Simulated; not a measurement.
# Sn6HoLu3Au3, a composed functional: a self-consistent calculation at fixed positions

Program: an electronic-structure code (development build), plane waves with its own PAW datasets. The cell is a stack of two films. It was generated, and needn't be a real material.

## Input

Lengths are in Å, energies in eV and positions fractional. Keys for the starting density, mixing and convergence are left out.

```yaml
crystal:
  lattice:
    - [4.512051, 0.010194, -0.139663]
    - [0.010194, 4.581378, -0.064126]
    - [-0.44259, -0.203216, 15.045355]
  atoms:
    - { symbol: Sn, position: [0.879056, 0.508623, 0.227292] }
    - { symbol: Sn, position: [0.434192, 0.527755, 0.082876] }
    - { symbol: Sn, position: [0.935874, 0.017151, 0.079422] }
    - { symbol: Ho, position: [0.371852, 0.034693, 0.249976] }
    - { symbol: Sn, position: [0.731236, 0.458662, 0.488307] }
    - { symbol: Sn, position: [0.248348, 0.998261, 0.707993] }
    - { symbol: Sn, position: [0.732041, 0.486688, 0.943605] }
    - { symbol: Lu, position: [0.227437, 0.020465, 0.494591] }
    - { symbol: Lu, position: [0.729535, 0.447422, 0.71599] }
    - { symbol: Lu, position: [0.217321, 0.986209, 0.922229] }
    - { symbol: Au, position: [0.779082, 0.99379, 0.383759] }
    - { symbol: Au, position: [0.237334, 0.449384, 0.59649] }
    - { symbol: Au, position: [0.7667, 0.003976, 0.811929] }
kpoints:
  mp_grid: { grid: [4, 4, 2], shift: [0.0, 0.0, 0.0] }
magnetization:
  spin_polarized: false
scf:
  occupations: { method: fermi_dirac }
  lower_state_search: standard
hamiltonian:
  pseudopotentials: { kind: paw }
  xc: { exchange: r2scan, correlation: pbe }
basis:
  ecutwfc: 500
```

## Result

- Free energy: -131268.4964 eV per cell, -10097.5766 eV per atom (its zero depends on the PAW datasets)
- Energy extrapolated to zero smearing: -131268.2543 eV per cell
- Valence electrons: 237
- k-points at the start of the run: 20
- Spin: not polarised

Electrons near each atom are the smooth valence density's integral over a sphere (radii in Å: Sn 1.40, Ho 1.40, Lu 1.40, Au 1.40). The spheres may overlap, only waves up to 11 Å⁻¹ are summed, and the values aren't ionic charges.

| Atom | Electrons |
|---|---|
| Sn 1 | 12.27 |
| Sn 2 | 12.38 |
| Sn 3 | 12.35 |
| Ho 4 | 18.95 |
| Sn 5 | 12.40 |
| Sn 6 | 12.46 |
| Sn 7 | 12.43 |
| Lu 8 | 23.12 |
| Lu 9 | 23.01 |
| Lu 10 | 23.01 |
| Au 11 | 18.08 |
| Au 12 | 18.24 |
| Au 13 | 18.25 |

Long-wave Fourier components of the smooth valence density, as its integral over the cell times exp(-iG·r), in electrons:

| h k l | d, Å | Re | Im |
|---|---|---|---|
| 0 0 1 | 15.020 | -8.79 | 19.6 |
| 0 0 2 | 7.510 | 3.62 | 3.15 |
| 0 0 3 | 5.007 | -8.90 | 2.97 |
| 0 1 0 | 4.580 | 33.0 | -18.1 |
| 1 0 0 | 4.506 | 4.01 | 0.48 |
| 0 1 -1 | 4.415 | -1.96 | 23.9 |
| 1 0 -1 | 4.389 | 4.41 | 4.93 |
| 0 1 1 | 4.348 | 10.7 | -1.08 |
| 1 0 1 | 4.246 | -3.79 | 11.6 |
| 1 0 -2 | 3.971 | 32.5 | -35.0 |
| 0 1 -2 | 3.959 | 9.40 | -49.1 |
| 0 1 2 | 3.864 | -3.73 | 54.4 |
| 1 0 2 | 3.765 | -13.2 | -25.8 |
| 0 0 4 | 3.755 | 31.1 | 23.9 |

This state isn't known to be the ground state.
